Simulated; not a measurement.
# S2Rh4, a composed functional: a self-consistent calculation at fixed positions

Program: an electronic-structure code (development build), plane waves with its own PAW datasets. The cell is a known structure type with other elements put in, at an estimated volume. It was generated, and needn't be a real material.

## Input

Lengths are in Å, energies in eV and positions fractional. Keys for the starting density, mixing and convergence are left out.

```yaml
crystal:
  lattice:
    - [0.0, 3.639083, 3.639083]
    - [3.639083, 0.0, 3.639083]
    - [3.639083, 3.639083, 0.0]
  atoms:
    - { symbol: S, position: [0.0, 0.0, 0.0] }
    - { symbol: S, position: [0.25, 0.25, 0.25] }
    - { symbol: Rh, position: [0.625, 0.625, 0.625], spin: 1.0 }
    - { symbol: Rh, position: [0.125, 0.625, 0.625], spin: -1.0 }
    - { symbol: Rh, position: [0.625, 0.625, 0.125], spin: 1.0 }
    - { symbol: Rh, position: [0.625, 0.125, 0.625], spin: -1.0 }
kpoints:
  mp_grid: { grid: [4, 4, 4], shift: [0, 0, 0] }
magnetization:
  spin_polarized: true
scf:
  occupations: { method: fermi_dirac }
hamiltonian:
  pseudopotentials: { kind: paw }
  xc:
    exchange: hjs_pbesol
    correlation: pbesol
    exx: { coeff: 0.196, omega: 0.215 }
basis:
  ecutwfc: 420
```

## Result

- Free energy: -27188.5398 eV per cell, -4531.4233 eV per atom (its zero depends on the PAW datasets)
- Energy extrapolated to zero smearing: -27188.4594 eV per cell
- Valence electrons: 80
- k-points at the start of the run: 18
- Spin: collinear
- Total spin moment of the cell: about -3.1 μB

Electrons near each atom are the smooth valence density's integral over a sphere (radii in Å: S 1.32, Rh 1.40). The spheres may overlap, only waves up to 11 Å⁻¹ are summed, and the values aren't ionic charges. The spin moments are the program's own, from other spheres that don't overlap.

| Atom | Electrons | Spin moment, μB |
|---|---|---|
| S 1 | 4.92 | -0.16 |
| S 2 | 4.92 | -0.16 |
| Rh 3 | 16.31 | -0.68 |
| Rh 4 | 16.31 | -0.68 |
| Rh 5 | 16.31 | -0.68 |
| Rh 6 | 16.31 | -0.68 |

Long-wave Fourier components of the smooth valence density, as its integral over the cell times exp(-iG·r), in electrons:

| h k l | d, Å | Re | Im |
|---|---|---|---|
| 0 1 0 | 4.202 | -14.8 | 14.8 |
| 1 0 0 | 4.202 | -14.8 | 14.8 |
| 1 1 1 | 4.202 | -14.8 | -14.8 |
| 0 0 1 | 4.202 | -14.8 | 14.8 |
| 1 1 2 | 2.573 | 3.59 | 0.00 |
| 1 2 1 | 2.573 | 3.59 | 0.00 |
| 1 -1 0 | 2.573 | 3.59 | 0.00 |
| 2 1 1 | 2.573 | 3.59 | 0.00 |
| 0 1 -1 | 2.573 | 3.59 | 0.00 |
| 1 0 -1 | 2.573 | 3.59 | 0.00 |
| 2 2 1 | 2.194 | 11.9 | -11.9 |
| 0 1 2 | 2.194 | 11.9 | 11.9 |
| 0 2 1 | 2.194 | 11.9 | 11.9 |
| 1 0 2 | 2.194 | 11.9 | 11.9 |

This state isn't known to be the ground state.
